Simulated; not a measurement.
# CoEuNb3, PBE: a self-consistent calculation at fixed positions

Program: an electronic-structure code (development build), plane waves with its own PAW datasets. The cell is a known structure type with other elements put in, then strained and with its atoms displaced. It was generated, and needn't be a real material.

## Input

Lengths are in Å, energies in eV and positions fractional. Keys for the starting density, mixing and convergence are left out.

```yaml
crystal:
  lattice:
    - [0.008678, 4.468642, -0.011531]
    - [4.421177, 0.008678, -0.015909]
    - [2.23303, 2.251781, -5.043904]
  atoms:
    - { symbol: Co, position: [0.982984, 0.012784, 0.004455] }
    - { symbol: Eu, position: [0.347876, 0.33824, 0.328413] }
    - { symbol: Nb, position: [0.779678, 0.772871, 0.448648] }
    - { symbol: Nb, position: [0.59731, 0.089404, 0.80449] }
    - { symbol: Nb, position: [0.102585, 0.593127, 0.809046] }
kpoints:
  mp_grid: { grid: [5, 5, 4], shift: [0.5, 0.5, 0.0] }
magnetization:
  spin_polarized: false
scf:
  occupations: { method: fermi_dirac }
  lower_state_search: "off"
hamiltonian:
  pseudopotentials: { kind: paw }
  xc: pbe
basis:
  ecutwfc: 420
```

## Result

- Free energy: -27541.8125 eV per cell, -5508.3625 eV per atom (its zero depends on the PAW datasets)
- Energy extrapolated to zero smearing: -27541.4196 eV per cell
- Valence electrons: 73
- k-points at the start of the run: 51
- Spin: not polarised

Electrons near each atom are the smooth valence density's integral over a sphere (radii in Å: Co 1.39, Eu 1.40, Nb 1.40). The spheres may overlap, only waves up to 11 Å⁻¹ are summed, and the values aren't ionic charges.

| Atom | Electrons |
|---|---|
| Co 1 | 17.40 |
| Eu 2 | 14.79 |
| Nb 3 | 11.55 |
| Nb 4 | 11.41 |
| Nb 5 | 11.42 |

Long-wave Fourier components of the smooth valence density, as its integral over the cell times exp(-iG·r), in electrons:

| h k l | d, Å | Re | Im |
|---|---|---|---|
| 0 0 1 | 5.030 | 6.17 | 3.49 |
| 1 0 1 | 4.092 | 10.5 | 2.61 |
| 1 0 0 | 4.076 | 8.78 | 0.23 |
| 0 1 1 | 4.058 | 9.54 | 0.47 |
| 0 1 0 | 4.037 | 9.34 | -2.39 |
| 1 1 1 | 3.149 | 15.8 | -1.17 |
| 1 -1 0 | 3.137 | 15.6 | 2.30 |
| 1 0 2 | 2.689 | 18.4 | 5.82 |
| 0 1 2 | 2.681 | 17.1 | 3.71 |
| 1 1 2 | 2.680 | -2.43 | -20.4 |
| 1 0 -1 | 2.675 | 17.4 | -4.61 |
| 1 -1 -1 | 2.663 | -0.95 | 23.5 |
| 0 1 -1 | 2.663 | 17.7 | -6.40 |
| 1 -1 1 | 2.660 | -3.08 | -17.6 |

This state isn't known to be the ground state.
